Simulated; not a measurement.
# La2Cu2Si2, a composed functional: a self-consistent calculation at fixed positions

Program: an electronic-structure code (development build), plane waves with its own PAW datasets. The cell is strained, with displaced atoms. It was generated, and needn't be a real material.

## Input

Lengths are in Å, energies in eV and positions fractional. Keys for the starting density, mixing and convergence are left out.

```yaml
crystal:
  lattice:
    - [4.313935, 0.041874, -0.052454]
    - [-2.120703, 3.735687, 0.011347]
    - [-0.100284, -0.032848, 8.217864]
  atoms:
    - { symbol: La, position: [0.002581, 0.032433, 0.993381] }
    - { symbol: La, position: [0.955182, 0.927503, 0.531042] }
    - { symbol: Cu, position: [0.320506, 0.62011, 0.253272], spin: 1.0 }
    - { symbol: Cu, position: [0.626779, 0.362487, 0.771614], spin: 1.0 }
    - { symbol: Si, position: [0.319712, 0.641196, 0.777746] }
    - { symbol: Si, position: [0.680476, 0.340846, 0.224758] }
kpoints:
  mp_grid: { grid: [3, 3, 1], shift: [0, 0, 0] }
magnetization:
  spin_polarized: true
scf:
  occupations: { method: fermi_dirac }
hamiltonian:
  pseudopotentials: { kind: paw }
  xc:
    exchange: pbe
    correlation: pbe
    exx: { coeff: 0.227, omega: 0.166 }
basis:
  ecutwfc: 420
```

## Result

The hybrid ran on the mesh above. Its free energy and density were then corrected to a 5×5×3 mesh, by adding the change that a PBE run showed between the two meshes.

- Free energy: -27032.3665 eV per cell, -4505.3944 eV per atom (its zero depends on the PAW datasets)
- Valence electrons: 68
- k-points at the start of the run: 5
- Spin: collinear
- Total spin moment of the cell: about 0.5 μB

Electrons near each atom are the smooth valence density's integral over a sphere (radii in Å: La 1.40, Cu 1.40, Si 1.40). The spheres may overlap, only waves up to 11 Å⁻¹ are summed, and the values aren't ionic charges. The spin moments are the program's own, from other spheres that don't overlap.

| Atom | Electrons | Spin moment, μB |
|---|---|---|
| La 1 | 8.21 | 0.05 |
| La 2 | 8.09 | 0.09 |
| Cu 3 | 18.58 | 0.03 |
| Cu 4 | 18.77 | 0.04 |
| Si 5 | 3.53 | 0.00 |
| Si 6 | 3.28 | -0.01 |

Long-wave Fourier components of the smooth valence density, as the integral over the cell of the density times exp(-iG·r), in electrons:

| h k l | d, Å | Re | Im |
|---|---|---|---|
| 0 0 1 | 8.216 | 3.47 | 2.00 |
| 0 0 2 | 4.108 | -24.4 | 3.30 |
| 1 0 0 | 3.771 | -8.76 | -1.60 |
| 0 1 0 | 3.756 | -13.9 | 0.00 |
| 1 -1 0 | 3.709 | 2.61 | -0.48 |
| 1 0 -1 | 3.461 | 21.1 | 3.35 |
| 0 1 -1 | 3.426 | -20.2 | -7.08 |
| 0 1 1 | 3.406 | 18.4 | -2.67 |
| 1 -1 -1 | 3.403 | -27.5 | -5.25 |
| 1 0 1 | 3.395 | -23.5 | -2.63 |
| 1 -1 1 | 3.359 | 27.0 | 3.93 |
| 1 0 -2 | 2.813 | 24.2 | 7.78 |
| 0 1 -2 | 2.783 | 23.5 | 5.24 |
| 1 -1 -2 | 2.777 | 10.2 | 1.58 |

This state isn't known to be the ground state. The atoms' spin moments are those before the correction to the finer mesh.
